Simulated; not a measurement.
# Tb2Se2, PBE +U: a self-consistent calculation at fixed positions

Program: an electronic-structure code (development build), plane waves with its own PAW datasets. The cell is a known structure type with other elements put in, at an estimated volume. It was generated, and needn't be a real material.

## Input

Lengths are in Å, energies in eV and positions fractional. Keys for the starting density, mixing and convergence are left out.

```yaml
crystal:
  lattice:
    - [2.832145, 2.832145, 5.66429]
    - [-2.832145, 2.832145, 0.0]
    - [2.832145, 2.832145, 0.0]
  atoms:
    - { symbol: Tb, position: [0.0, 0.5, 0.5], spin: 6.0 }
    - { symbol: Tb, position: [0.5, 0.0, 0.5], spin: -6.0 }
    - { symbol: Se, position: [0.0, 0.0, 0.0], spin: 0.0 }
    - { symbol: Se, position: [0.5, 0.5, 0.0], spin: 0.0 }
kpoints:
  mp_grid: { grid: [3, 5, 6], shift: [0.5, 0.0, 0.0] }
magnetization:
  spin_polarized: true
scf:
  occupations: { method: fermi_dirac, width: 0.11 }
hamiltonian:
  pseudopotentials: { kind: paw }
  xc: pbe
  hubbard:
    projectors: all-electron-ortho-atomic
    sites: [{ species: Tb, l: f, u_eff: 5.89 }]
basis:
  ecutwfc: 420
```

## Result

- Free energy: -30831.7925 eV per cell, -7707.9481 eV per atom (its zero depends on the PAW datasets)
- Energy extrapolated to zero smearing: -30831.7572 eV per cell
- Valence electrons: 70
- k-points at the start of the run: 46 (the crystal's symmetry wasn't imposed)
- Spin: collinear
- Total spin moment of the cell: about 0.0 μB

Electrons near each atom are the smooth valence density's integral over a sphere (radii in Å: Tb 1.40, Se 1.40). The spheres may overlap, only waves up to 11 Å⁻¹ are summed, and the values aren't ionic charges. The spin moments are the program's own, from other spheres that don't overlap.

| Atom | Electrons | Spin moment, μB |
|---|---|---|
| Tb 1 | 16.82 | 6.03 |
| Tb 2 | 16.82 | -6.03 |
| Se 3 | 15.25 | -0.01 |
| Se 4 | 15.25 | 0.01 |

Long-wave Fourier components of the smooth valence density, as its integral over the cell times exp(-iG·r), in electrons:

| h k l | d, Å | Re | Im |
|---|---|---|---|
| 0 0 1 | 3.270 | -1.44 | 0.00 |
| 1 1 0 | 3.270 | -1.44 | 0.00 |
| 1 -1 0 | 3.270 | -1.44 | 0.00 |
| 2 0 1 | 3.270 | -1.44 | 0.00 |
| 1 1 1 | 2.832 | 42.9 | 0.00 |
| 1 -1 1 | 2.832 | 42.9 | 0.00 |
| 2 0 0 | 2.832 | 42.9 | 0.00 |
| 0 2 0 | 2.003 | 30.7 | 0.00 |
| 1 1 -1 | 2.003 | 30.8 | 0.00 |
| 1 -1 -1 | 2.003 | 30.8 | 0.00 |
| 2 0 2 | 2.003 | 30.7 | 0.00 |
| 3 1 1 | 2.003 | 30.8 | 0.00 |
| 3 -1 1 | 2.003 | 30.8 | 0.00 |
| 0 2 1 | 1.708 | 1.15 | 0.00 |

This state isn't known to be the ground state. An open f shell has many self-consistent states, and a run often ends in a higher one.
